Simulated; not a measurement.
# CuNiO2, a composed functional: a self-consistent calculation at fixed positions

Program: an electronic-structure code (development build), plane waves with its own PAW datasets. The cell is a known structure type with other elements put in, then strained and with its atoms displaced. It was generated, and needn't be a real material.

## Input

Lengths are in Å, energies in eV and positions fractional. Keys for the starting density, mixing and convergence are left out.

```yaml
crystal:
  lattice:
    - [0.680889, -2.754396, 0.0045]
    - [5.17706, 2.733898, -0.019885]
    - [-0.682149, 1.289197, 2.47083]
  atoms:
    - { symbol: Cu, position: [0.013961, 0.0103, 0.002742], spin: 1.0 }
    - { symbol: Ni, position: [0.002842, 0.503034, 0.516706], spin: -2.0 }
    - { symbol: O, position: [0.202453, 0.328021, 0.07282], spin: 0.0 }
    - { symbol: O, position: [0.774005, 0.677034, 0.88721], spin: 0.0 }
kpoints:
  mp_grid: { grid: [5, 2, 4], shift: [0, 0, 0] }
magnetization:
  spin_polarized: true
scf:
  occupations: { method: fermi_dirac }
hamiltonian:
  pseudopotentials: { kind: paw }
  xc: { exchange: pbe, correlation: pbe, exx: { coeff: 0.188 } }
basis:
  ecutwfc: 420
```

## Result

The hybrid ran on the mesh above. Its free energy and density were then corrected to a 7×3×7 mesh, by adding the change that a PBE run showed between the two meshes.

- Free energy: -13595.3656 eV per cell, -3398.8414 eV per atom (its zero depends on the PAW datasets)
- Valence electrons: 49
- k-points at the start of the run: 22
- Spin: collinear
- Total spin moment of the cell: about -1.0 μB

Electrons near each atom are the smooth valence density's integral over a sphere (radii in Å: Cu 1.40, Ni 1.38, O 0.95). The spheres may overlap, only waves up to 11 Å⁻¹ are summed, and the values aren't ionic charges. The spin moments are the program's own, from other spheres that don't overlap.

| Atom | Electrons | Spin moment, μB |
|---|---|---|
| Cu 1 | 19.07 | 0.04 |
| Ni 2 | 18.71 | -0.91 |
| O 3 | 5.80 | -0.03 |
| O 4 | 5.75 | -0.05 |

Long-wave Fourier components of the smooth valence density, as its integral over the cell times exp(-iG·r), in electrons:

| h k l | d, Å | Re | Im |
|---|---|---|---|
| 0 1 0 | 5.622 | -3.99 | -0.73 |
| 0 2 0 | 2.811 | 22.0 | -2.17 |
| 0 0 1 | 2.472 | 7.48 | 1.85 |
| 1 -1 0 | 2.443 | 6.82 | 0.21 |
| 1 0 -1 | 2.438 | 6.52 | -2.25 |
| 0 1 -1 | 2.394 | 25.6 | 0.27 |
| 1 0 0 | 2.372 | 26.3 | -1.21 |
| 1 -1 -1 | 2.365 | 26.6 | 1.10 |
| 0 1 1 | 2.151 | 17.2 | -3.00 |
| 1 -2 0 | 2.129 | 16.9 | 0.09 |
| 1 1 -1 | 2.128 | 16.6 | -0.45 |
| 0 2 -1 | 2.005 | -4.68 | -1.11 |
| 1 1 0 | 1.996 | -4.93 | -1.69 |
| 1 -2 -1 | 1.990 | -4.72 | -0.51 |

This state isn't known to be the ground state.
